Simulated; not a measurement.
# UHg2, a composed functional: a self-consistent calculation at fixed positions

Program: an electronic-structure code (development build), plane waves with its own PAW datasets. The cell matches entry 2310959 of the Crystallography Open Database, at 1.007 times its volume per atom.

## Input

Lengths are in Å, energies in eV and positions fractional. Keys for the starting density, mixing and convergence are left out.

```yaml
crystal:
  lattice:
    - [5.002242, 0.0, 0.0]
    - [-2.501121, 4.332071, 0.0]
    - [0.0, 0.0, 3.237924]
  atoms:
    - { symbol: U, position: [0.0, 0.0, 0.0] }
    - { symbol: Hg, position: [0.3333, 0.6667, 0.5] }
    - { symbol: Hg, position: [0.6666, 0.3333, 0.5] }
kpoints:
  mp_grid: { grid: [4, 4, 6], shift: [0.0, 0.0, 0.0] }
magnetization:
  spin_polarized: false
scf:
  occupations: { method: tetrahedron }
  lower_state_search: "off"
hamiltonian:
  pseudopotentials: { kind: paw }
  xc: { exchange: pbe, correlation: lyp }
basis:
  ecutwfc: 420
```

## Result

- Free energy: -41666.7851 eV per cell, -13888.9284 eV per atom (its zero depends on the PAW datasets)
- Valence electrons: 54
- k-points at the start of the run: 28
- Spin: not polarised

Electrons near each atom are the smooth valence density's integral over a sphere (radii in Å: U 1.40, Hg 1.40). The spheres may overlap, only waves up to 11 Å⁻¹ are summed, and the values aren't ionic charges.

| Atom | Electrons |
|---|---|
| U 1 | 10.90 |
| Hg 2 | 18.74 |
| Hg 3 | 18.74 |

Long-wave Fourier components of the smooth valence density, as the integral over the cell of the density times exp(-iG·r), in electrons:

| h k l | d, Å | Re | Im |
|---|---|---|---|
| 0 1 0 | 4.332 | -7.07 | 0.00 |
| 1 0 0 | 4.332 | -7.08 | 0.00 |
| 1 -1 0 | 4.332 | -7.08 | 0.00 |
| 0 0 1 | 3.238 | -20.6 | 0.00 |
| 0 1 1 | 2.594 | 14.9 | 0.00 |
| 0 1 -1 | 2.594 | 14.9 | 0.00 |
| 1 0 1 | 2.594 | 14.9 | 0.00 |
| 1 0 -1 | 2.594 | 14.9 | 0.00 |
| 1 -1 1 | 2.594 | 14.9 | 0.00 |
| 1 -1 -1 | 2.594 | 14.9 | 0.00 |
| 1 1 0 | 2.501 | 24.9 | 0.01 |
| 1 -2 0 | 2.501 | 24.9 | 0.01 |
| 2 -1 0 | 2.501 | 24.9 | 0.01 |
| 0 2 0 | 2.166 | -5.91 | 0.00 |

This state isn't known to be the ground state.
